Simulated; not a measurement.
# SnRb2I6, PBE: a self-consistent calculation at fixed positions

Program: an electronic-structure code (development build), plane waves with its own PAW datasets. The cell is strained, with displaced atoms. It was generated, and needn't be a real material.

## Input

Lengths are in Å, energies in eV and positions fractional. Keys for the starting density, mixing and convergence are left out.

```yaml
crystal:
  lattice:
    - [0.116999, 5.575599, 5.749423]
    - [5.697277, -0.035445, 5.901867]
    - [5.701803, 5.73257, -0.039971]
  atoms:
    - { symbol: Sn, position: [0.987075, 0.993122, 0.010847] }
    - { symbol: Rb, position: [0.255955, 0.252985, 0.242222] }
    - { symbol: Rb, position: [0.749804, 0.744428, 0.747745] }
    - { symbol: I, position: [0.74866, 0.250459, 0.244465] }
    - { symbol: I, position: [0.24417, 0.75259, 0.235742] }
    - { symbol: I, position: [0.241744, 0.763565, 0.746805] }
    - { symbol: I, position: [0.751707, 0.248483, 0.750016] }
    - { symbol: I, position: [0.246702, 0.251471, 0.757849] }
    - { symbol: I, position: [0.757834, 0.765906, 0.231954] }
kpoints:
  mp_grid: { grid: [3, 3, 3], shift: [0.5, 0.0, 0.0] }
magnetization:
  spin_polarized: false
scf:
  occupations: { method: fermi_dirac }
  lower_state_search: "off"
hamiltonian:
  pseudopotentials: { kind: paw }
  xc: pbe
basis:
  ecutwfc: 420
```

## Result

- Free energy: -57643.6767 eV per cell, -6404.8530 eV per atom (its zero depends on the PAW datasets)
- Energy extrapolated to zero smearing: -57643.6690 eV per cell
- Valence electrons: 134
- k-points at the start of the run: 14
- Spin: not polarised

Electrons near each atom are the smooth valence density's integral over a sphere (radii in Å: Sn 1.40, Rb 1.40, I 1.40). The spheres may overlap, only waves up to 11 Å⁻¹ are summed, and the values aren't ionic charges.

| Atom | Electrons |
|---|---|
| Sn 1 | 12.25 |
| Rb 2 | 7.43 |
| Rb 3 | 7.44 |
| I 4 | 15.13 |
| I 5 | 15.14 |
| I 6 | 15.13 |
| I 7 | 15.12 |
| I 8 | 15.10 |
| I 9 | 15.16 |

Long-wave Fourier components of the smooth valence density, as the integral over the cell of the density times exp(-iG·r), in electrons:

| h k l | d, Å | Re | Im |
|---|---|---|---|
| 0 0 1 | 6.679 | 16.4 | -0.56 |
| 0 1 0 | 6.667 | 14.7 | 0.30 |
| 1 1 1 | 6.619 | 15.0 | 0.74 |
| 1 0 0 | 6.438 | 14.1 | 0.92 |
| 1 1 0 | 5.842 | 26.9 | 3.48 |
| 1 0 1 | 5.668 | 26.7 | 0.48 |
| 0 1 1 | 5.639 | 26.6 | 0.18 |
| 0 1 -1 | 4.139 | -3.88 | 2.46 |
| 1 2 1 | 4.099 | -4.04 | 5.69 |
| 1 1 2 | 4.043 | -3.89 | -3.14 |
| 1 0 -1 | 4.017 | -4.03 | 1.22 |
| 2 1 1 | 4.001 | -4.05 | 2.08 |
| 1 -1 0 | 3.955 | -3.97 | -1.16 |
| 1 2 0 | 3.547 | 8.35 | 1.81 |

This state isn't known to be the ground state.
